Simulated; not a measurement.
# Pb2I2F2Br, PBE: a self-consistent calculation at fixed positions

Program: an electronic-structure code (development build), plane waves with its own PAW datasets. The cell is a crystal's, with a point defect. It was generated, and needn't be a real material.

## Input

Lengths are in Å, energies in eV and positions fractional. Keys for the starting density, mixing and convergence are left out.

```yaml
crystal:
  lattice:
    - [4.285429, 0.000704, 0.021248]
    - [0.000704, 4.521844, -0.15429]
    - [0.044127, -0.320421, 9.503813]
  atoms:
    - { symbol: Pb, position: [0.260041, 0.230702, 0.138538] }
    - { symbol: Pb, position: [0.739058, 0.73406, 0.831634] }
    - { symbol: I, position: [0.324462, 0.249741, 0.688048] }
    - { symbol: I, position: [0.727404, 0.75334, 0.333181] }
    - { symbol: F, position: [0.816777, 0.231527, 0.998603] }
    - { symbol: F, position: [0.265791, 0.735281, 0.036991] }
    - { symbol: Br, position: [0.29656, 0.665603, 0.506425] }
kpoints:
  mp_grid: { grid: [4, 4, 2], shift: [0.0, 0.0, 0.0] }
magnetization:
  spin_polarized: false
scf:
  occupations: { method: fermi_dirac }
  lower_state_search: "off"
hamiltonian:
  pseudopotentials: { kind: paw }
  xc: pbe
total_charge: 1
basis:
  ecutwfc: 420
```

## Result

- Free energy: -43246.0504 eV per cell, -6178.0072 eV per atom (its zero depends on the PAW datasets)
- Energy extrapolated to zero smearing: -43246.0128 eV per cell
- Valence electrons: 82
- k-points at the start of the run: 20
- Spin: not polarised

Electrons near each atom are the smooth valence density's integral over a sphere (radii in Å: Pb 1.40, I 1.40, F 0.96, Br 1.40). The spheres may overlap, only waves up to 11 Å⁻¹ are summed, and the values aren't ionic charges.

| Atom | Electrons |
|---|---|
| Pb 1 | 11.70 |
| Pb 2 | 11.67 |
| I 3 | 15.06 |
| I 4 | 15.03 |
| F 5 | 6.63 |
| F 6 | 6.63 |
| Br 7 | 6.11 |

Long-wave Fourier components of the smooth valence density, as its integral over the cell times exp(-iG·r), in electrons:

| h k l | d, Å | Re | Im |
|---|---|---|---|
| 0 0 1 | 9.487 | 7.76 | 1.04 |
| 0 0 2 | 4.744 | -6.51 | -2.31 |
| 0 1 0 | 4.514 | -1.71 | 3.92 |
| 1 0 0 | 4.285 | -8.30 | -3.51 |
| 0 1 -1 | 4.188 | -5.88 | -4.92 |
| 0 1 1 | 3.973 | 10.5 | -8.32 |
| 1 0 1 | 3.920 | 9.56 | -3.32 |
| 1 0 -1 | 3.891 | 1.14 | 3.74 |
| 0 1 -2 | 3.387 | 28.2 | 3.02 |
| 1 0 2 | 3.195 | -27.5 | -1.46 |
| 1 0 -2 | 3.165 | 38.4 | -6.63 |
| 0 1 2 | 3.165 | -29.1 | 0.55 |
| 0 0 3 | 3.162 | 12.4 | -11.5 |
| 1 1 0 | 3.109 | -20.9 | 0.67 |

This state isn't known to be the ground state.
